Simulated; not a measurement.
# S4Au2P4O2, a composed functional: a self-consistent calculation at fixed positions

Program: an electronic-structure code (development build), plane waves with its own PAW datasets. The cell is a known structure type with other elements put in, at an estimated volume. It was generated, and needn't be a real material.

## Input

Lengths are in Å, energies in eV and positions fractional. Keys for the starting density, mixing and convergence are left out.

```yaml
crystal:
  lattice:
    - [0.0, 3.951801, 0.0]
    - [7.027376, -1.9759, 0.0]
    - [-0.952538, 1.9759, -7.017926]
  atoms:
    - { symbol: S, position: [0.13209, 0.95247, 0.68829] }
    - { symbol: S, position: [0.86791, 0.04753, 0.31171] }
    - { symbol: S, position: [0.17322, 0.61468, 0.26824] }
    - { symbol: S, position: [0.82678, 0.38532, 0.73176] }
    - { symbol: Au, position: [0.4117, 0.69816, 0.87476] }
    - { symbol: Au, position: [0.5883, 0.30184, 0.12524] }
    - { symbol: P, position: [0.1487, 0.2689, 0.9715] }
    - { symbol: P, position: [0.8513, 0.7311, 0.0285] }
    - { symbol: P, position: [0.5495, 0.646, 0.547] }
    - { symbol: P, position: [0.4505, 0.354, 0.453] }
    - { symbol: O, position: [0.277, 0.9241, 0.3701] }
    - { symbol: O, position: [0.723, 0.0759, 0.6299] }
kpoints:
  mp_grid: { grid: [5, 3, 3], shift: [0.5, 0.0, 0.0] }
magnetization:
  spin_polarized: false
scf:
  occupations: { method: fermi_dirac }
  lower_state_search: "off"
hamiltonian:
  pseudopotentials: { kind: paw }
  xc: { exchange: r2scan, correlation: pbe }
basis:
  ecutwfc: 500
```

## Result

- Free energy: -34103.4733 eV per cell, -2841.9561 eV per atom (its zero depends on the PAW datasets)
- Energy extrapolated to zero smearing: -34103.3711 eV per cell
- Valence electrons: 94
- k-points at the start of the run: 23
- Spin: not polarised

Electrons near each atom are the smooth valence density's integral over a sphere (radii in Å: S 1.32, Au 1.40, P 1.39, O 0.95). The spheres may overlap, only waves up to 11 Å⁻¹ are summed, and the values aren't ionic charges.

| Atom | Electrons |
|---|---|
| S 1 | 4.92 |
| S 2 | 4.92 |
| S 3 | 5.05 |
| S 4 | 5.05 |
| Au 5 | 18.22 |
| Au 6 | 18.22 |
| P 7 | 4.66 |
| P 8 | 4.66 |
| P 9 | 4.69 |
| P 10 | 4.69 |
| O 11 | 5.41 |
| O 12 | 5.41 |

Long-wave Fourier components of the smooth valence density, as its integral over the cell times exp(-iG·r), in electrons:

| h k l | d, Å | Re | Im |
|---|---|---|---|
| 0 0 1 | 7.018 | 11.7 | 0.00 |
| 0 1 0 | 6.963 | -4.78 | 0.00 |
| 0 1 -1 | 5.313 | 1.75 | 0.00 |
| 0 1 1 | 4.641 | -26.6 | 0.00 |
| 1 0 0 | 3.704 | -18.9 | 0.00 |
| 1 -1 1 | 3.704 | -18.9 | 0.00 |
| 1 0 1 | 3.636 | -7.84 | 0.00 |
| 1 -1 0 | 3.636 | -7.84 | 0.00 |
| 0 0 2 | 3.509 | -3.33 | 0.00 |
| 0 2 0 | 3.482 | -14.9 | 0.00 |
| 0 1 -2 | 3.318 | 22.0 | 0.00 |
| 0 2 -1 | 3.301 | -31.0 | 0.00 |
| 1 -1 2 | 3.005 | -11.1 | 0.00 |
| 1 0 -1 | 3.005 | -11.1 | 0.00 |

This state isn't known to be the ground state.
